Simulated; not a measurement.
# S2PtRb2, a composed functional: a self-consistent calculation at fixed positions

Program: an electronic-structure code (development build), plane waves with its own PAW datasets. The cell is strained, with displaced atoms. It was generated, and needn't be a real material.

## Input

Lengths are in Å, energies in eV and positions fractional. Keys for the starting density, mixing and convergence are left out.

```yaml
crystal:
  lattice:
    - [0.017988, -0.073228, 3.647354]
    - [4.883221, -3.593103, 1.921796]
    - [4.88248, 3.616328, -1.87302]
  atoms:
    - { symbol: S, position: [0.690582, 0.803247, 0.187734] }
    - { symbol: S, position: [0.373442, 0.154269, 0.806483] }
    - { symbol: Pt, position: [0.989362, 0.975712, 0.983062] }
    - { symbol: Rb, position: [0.460025, 0.709493, 0.695341] }
    - { symbol: Rb, position: [0.495959, 0.332703, 0.315184] }
kpoints:
  mp_grid: { grid: [4, 2, 2], shift: [0, 0, 0] }
magnetization:
  spin_polarized: false
scf:
  occupations: { method: fermi_dirac }
hamiltonian:
  pseudopotentials: { kind: paw }
  xc:
    exchange: hjs_pbesol
    correlation: pbesol
    exx: { coeff: 0.244, omega: 0.197 }
basis:
  ecutwfc: 420
```

## Result

The hybrid ran on the mesh above. Its free energy and density were then corrected to a 6×3×3 mesh, by adding the change that a PBEsol run showed between the two meshes.

- Free energy: -20671.5399 eV per cell, -4134.3080 eV per atom (its zero depends on the PAW datasets)
- Valence electrons: 48
- k-points at the start of the run: 12
- Spin: not polarised

Electrons near each atom are the smooth valence density's integral over a sphere (radii in Å: S 1.32, Pt 1.40, Rb 1.40). The spheres may overlap, only waves up to 11 Å⁻¹ are summed, and the values aren't ionic charges.

| Atom | Electrons |
|---|---|
| S 1 | 5.65 |
| S 2 | 5.96 |
| Pt 3 | 17.69 |
| Rb 4 | 7.51 |
| Rb 5 | 7.48 |

Long-wave Fourier components of the smooth valence density, as the integral over the cell of the density times exp(-iG·r), in electrons:

| h k l | d, Å | Re | Im |
|---|---|---|---|
| 0 0 1 | 5.773 | 13.9 | 1.91 |
| 0 1 0 | 5.745 | 14.5 | 3.65 |
| 0 1 1 | 4.883 | 13.9 | 6.67 |
| 0 1 -1 | 3.566 | 17.8 | -0.96 |
| 1 1 0 | 3.426 | 9.96 | 3.16 |
| 1 0 -1 | 3.404 | 8.29 | 1.36 |
| 1 1 -1 | 3.301 | 0.98 | 1.09 |
| 1 0 0 | 3.193 | -0.40 | 0.13 |
| 0 1 2 | 2.967 | 18.5 | 2.59 |
| 0 2 1 | 2.955 | 19.3 | 2.80 |
| 0 0 2 | 2.887 | 0.78 | 2.46 |
| 0 2 0 | 2.873 | 1.65 | 3.79 |
| 1 2 0 | 2.743 | 12.4 | 2.97 |
| 1 0 -2 | 2.726 | 14.9 | -0.15 |

This state isn't known to be the ground state.
